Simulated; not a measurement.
# Ge4LiFe6, a composed functional: a self-consistent calculation at fixed positions

Program: an electronic-structure code (development build), plane waves with its own PAW datasets. The cell is a slab in vacuum. It was generated, and needn't be a real material.

## Input

Lengths are in Å, energies in eV and positions fractional. Keys for the starting density, mixing and convergence are left out.

```yaml
crystal:
  lattice:
    - [5.092252, 0.0, 0.0]
    - [-2.264116, 6.535218, 0.0]
    - [0.0, 0.0, 14.686377]
  atoms:
    - { symbol: Ge, position: [0.704874, 0.920307, 0.239364] }
    - { symbol: Ge, position: [0.777769, 0.98873, 0.059295] }
    - { symbol: Li, position: [0.238171, 0.959008, 0.145507] }
    - { symbol: Fe, position: [0.124966, 0.300766, 0.023467] }
    - { symbol: Fe, position: [0.622268, 0.276886, 0.030652] }
    - { symbol: Fe, position: [0.841931, 0.253102, 0.17999] }
    - { symbol: Fe, position: [0.303255, 0.603093, 0.254881] }
    - { symbol: Fe, position: [0.549959, 0.637201, 0.121401] }
    - { symbol: Fe, position: [0.796913, 0.613283, 0.269502] }
    - { symbol: Ge, position: [0.434805, 0.327656, 0.173827] }
    - { symbol: Ge, position: [0.032984, 0.577939, 0.108441] }
kpoints:
  mp_grid: { grid: [4, 3, 1], shift: [0.5, 0.5, 0.0] }
magnetization:
  spin_polarized: false
scf:
  occupations: { method: fermi_dirac }
  lower_state_search: "off"
hamiltonian:
  pseudopotentials: { kind: paw }
  xc: { exchange: r2scan, correlation: pbesol }
basis:
  ecutwfc: 500
```

## Result

- Free energy: -44362.6254 eV per cell, -4032.9659 eV per atom (its zero depends on the PAW datasets)
- Energy extrapolated to zero smearing: -44362.3174 eV per cell
- Valence electrons: 155
- k-points at the start of the run: 6
- Spin: not polarised

Electrons near each atom are the smooth valence density's integral over a sphere (radii in Å: Ge 1.40, Li 1.40, Fe 1.40). The spheres may overlap, only waves up to 11 Å⁻¹ are summed, and the values aren't ionic charges.

| Atom | Electrons |
|---|---|
| Ge 1 | 13.09 |
| Ge 2 | 13.08 |
| Li 3 | 2.76 |
| Fe 4 | 15.55 |
| Fe 5 | 15.61 |
| Fe 6 | 15.91 |
| Fe 7 | 15.68 |
| Fe 8 | 16.06 |
| Fe 9 | 15.52 |
| Ge 10 | 13.43 |
| Ge 11 | 13.14 |

Long-wave Fourier components of the smooth valence density, as its integral over the cell times exp(-iG·r), in electrons:

| h k l | d, Å | Re | Im |
|---|---|---|---|
| 0 0 1 | 14.686 | 79.2 | -104 |
| 0 0 2 | 7.343 | -19.0 | -68.5 |
| 0 1 0 | 6.535 | -30.7 | -11.1 |
| 0 1 1 | 5.971 | -1.16 | -0.96 |
| 0 1 -1 | 5.971 | -18.1 | -51.3 |
| 0 0 3 | 4.896 | -8.80 | -2.77 |
| 0 1 2 | 4.882 | 0.43 | -19.5 |
| 0 1 -2 | 4.882 | 26.8 | -42.8 |
| 1 0 0 | 4.812 | -6.73 | 29.6 |
| 1 -1 0 | 4.673 | 2.70 | 26.0 |
| 1 0 1 | 4.572 | 20.8 | 20.6 |
| 1 0 -1 | 4.572 | -22.6 | 4.60 |
| 1 -1 1 | 4.453 | 16.3 | 11.8 |
| 1 -1 -1 | 4.453 | -17.4 | 16.9 |

This state isn't known to be the ground state.
